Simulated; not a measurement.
# Ge8Zr8, a composed functional: a self-consistent calculation at fixed positions

Program: an electronic-structure code (development build), plane waves with its own PAW datasets. The cell is a known structure type with other elements put in, at an estimated volume. It was generated, and needn't be a real material.

## Input

Lengths are in Å, energies in eV and positions fractional. Keys for the starting density, mixing and convergence are left out.

```yaml
crystal:
  lattice:
    - [0.0, 0.0, 6.211204]
    - [5.242582, -5.242582, 3.105602]
    - [5.242582, 5.242582, -3.105602]
  atoms:
    - { symbol: Ge, position: [0.5556, 0.1592, 0.0556] }
    - { symbol: Ge, position: [0.2148, 0.4444, 0.1592] }
    - { symbol: Ge, position: [0.1592, 0.3408, 0.4444] }
    - { symbol: Ge, position: [0.0, 0.0556, 0.3408] }
    - { symbol: Ge, position: [0.4444, 0.8408, 0.9444] }
    - { symbol: Ge, position: [0.7852, 0.5556, 0.8408] }
    - { symbol: Ge, position: [0.8408, 0.6592, 0.5556] }
    - { symbol: Ge, position: [0.0, 0.9444, 0.6592] }
    - { symbol: Zr, position: [0.957, 0.195, 0.957] }
    - { symbol: Zr, position: [0.652, 0.543, 0.195] }
    - { symbol: Zr, position: [0.695, 0.305, 0.543] }
    - { symbol: Zr, position: [0.5, 0.957, 0.305] }
    - { symbol: Zr, position: [0.043, 0.805, 0.043] }
    - { symbol: Zr, position: [0.348, 0.457, 0.805] }
    - { symbol: Zr, position: [0.305, 0.695, 0.457] }
    - { symbol: Zr, position: [0.5, 0.043, 0.695] }
kpoints:
  mp_grid: { grid: [4, 3, 3], shift: [0.0, 0.0, 0.0] }
magnetization:
  spin_polarized: false
scf:
  occupations: { method: fermi_dirac }
  lower_state_search: "off"
hamiltonian:
  pseudopotentials: { kind: paw }
  xc: { exchange: r2scan, correlation: pbe }
basis:
  ecutwfc: 500
```

## Result

- Free energy: -67980.5041 eV per cell, -4248.7815 eV per atom (its zero depends on the PAW datasets)
- Energy extrapolated to zero smearing: -67980.3573 eV per cell
- Valence electrons: 208
- k-points at the start of the run: 19
- Spin: not polarised

Electrons near each atom are the smooth valence density's integral over a sphere (radii in Å: Ge 1.40, Zr 1.40). The spheres may overlap, only waves up to 11 Å⁻¹ are summed, and the values aren't ionic charges.

| Atom | Electrons |
|---|---|
| Ge 1 | 12.98 |
| Ge 2 | 12.98 |
| Ge 3 | 12.98 |
| Ge 4 | 12.98 |
| Ge 5 | 12.98 |
| Ge 6 | 12.98 |
| Ge 7 | 12.98 |
| Ge 8 | 12.98 |
| Zr 9 | 9.87 |
| Zr 10 | 9.87 |
| Zr 11 | 9.87 |
| Zr 12 | 9.87 |
| Zr 13 | 9.87 |
| Zr 14 | 9.87 |
| Zr 15 | 9.87 |
| Zr 16 | 9.87 |

Long-wave Fourier components of the smooth valence density, as its integral over the cell times exp(-iG·r), in electrons:

| h k l | d, Å | Re | Im |
|---|---|---|---|
| 1 0 -1 | 5.344 | -2.17 | 0.00 |
| 1 1 -1 | 5.344 | -2.17 | 0.00 |
| 1 0 0 | 5.344 | 2.17 | 0.00 |
| 1 1 0 | 5.344 | -2.17 | 0.00 |
| 0 1 1 | 5.243 | -9.28 | 0.00 |
| 0 1 -1 | 5.243 | 9.28 | 0.00 |
| 1 1 -2 | 3.742 | -33.8 | 0.00 |
| 1 0 1 | 3.742 | -33.8 | 0.00 |
| 1 0 -2 | 3.742 | -1.88 | 0.00 |
| 1 1 1 | 3.742 | 1.88 | 0.00 |
| 1 -1 -1 | 3.742 | -33.8 | 0.00 |
| 1 2 0 | 3.742 | 33.8 | 0.00 |
| 1 2 -1 | 3.742 | 1.87 | 0.00 |
| 1 -1 0 | 3.742 | 1.88 | 0.00 |

This state isn't known to be the ground state.
